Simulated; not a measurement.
# Na2NBr, r2SCAN: a self-consistent calculation at fixed positions

Program: an electronic-structure code (development build), plane waves with its own PAW datasets. The cell is a known structure type with other elements put in, at an estimated volume. It was generated, and needn't be a real material.

## Input

Lengths are in Å, energies in eV and positions fractional. Keys for the starting density, mixing and convergence are left out.

```yaml
crystal:
  lattice:
    - [3.639854, 0.0, 0.0]
    - [-1.819927, 3.152207, 0.0]
    - [0.0, -2.101468, 6.737793]
  atoms:
    - { symbol: Na, position: [0.2277, 0.4554, 0.6831] }
    - { symbol: Na, position: [0.7723, 0.5446, 0.3169] }
    - { symbol: "N", position: [0.5, 0.0, 0.5] }
    - { symbol: Br, position: [0.0, 0.0, 0.0] }
kpoints:
  mp_grid: { grid: [6, 6, 3], shift: [0.0, 0.5, 0.0] }
magnetization:
  spin_polarized: false
scf:
  occupations: { method: fermi_dirac }
  lower_state_search: "off"
hamiltonian:
  pseudopotentials: { kind: paw }
  xc: r2scan
basis:
  ecutwfc: 500
```

## Result

- Free energy: -6154.3939 eV per cell, -1538.5985 eV per atom (its zero depends on the PAW datasets)
- Energy extrapolated to zero smearing: -6154.2754 eV per cell
- Valence electrons: 30
- k-points at the start of the run: 33
- Spin: not polarised

Electrons near each atom are the smooth valence density's integral over a sphere (radii in Å: Na 1.40, N 1.02, Br 1.40). The spheres may overlap, only waves up to 11 Å⁻¹ are summed, and the values aren't ionic charges.

| Atom | Electrons |
|---|---|
| Na 1 | 8.36 |
| Na 2 | 8.36 |
| N 3 | 4.40 |
| Br 4 | 6.07 |

Long-wave Fourier components of the smooth valence density, as its integral over the cell times exp(-iG·r), in electrons:

| h k l | d, Å | Re | Im |
|---|---|---|---|
| 0 0 1 | 6.738 | -5.47 | 0.00 |
| 0 0 2 | 3.369 | -2.06 | 0.00 |
| 0 1 -1 | 3.115 | 1.48 | 0.00 |
| 1 0 0 | 3.115 | 1.49 | 0.00 |
| 1 -1 0 | 3.115 | 1.49 | 0.00 |
| 0 1 0 | 3.009 | -6.56 | 0.00 |
| 1 0 -1 | 3.009 | -6.56 | 0.00 |
| 1 -1 1 | 3.009 | -6.56 | 0.00 |
| 0 1 -2 | 2.675 | 16.0 | 0.00 |
| 1 0 1 | 2.675 | 16.0 | 0.00 |
| 1 -1 -1 | 2.675 | 16.0 | 0.00 |
| 0 1 1 | 2.486 | 7.01 | 0.00 |
| 1 0 -2 | 2.486 | 7.01 | 0.00 |
| 1 -1 2 | 2.486 | 7.01 | 0.00 |

This state isn't known to be the ground state.
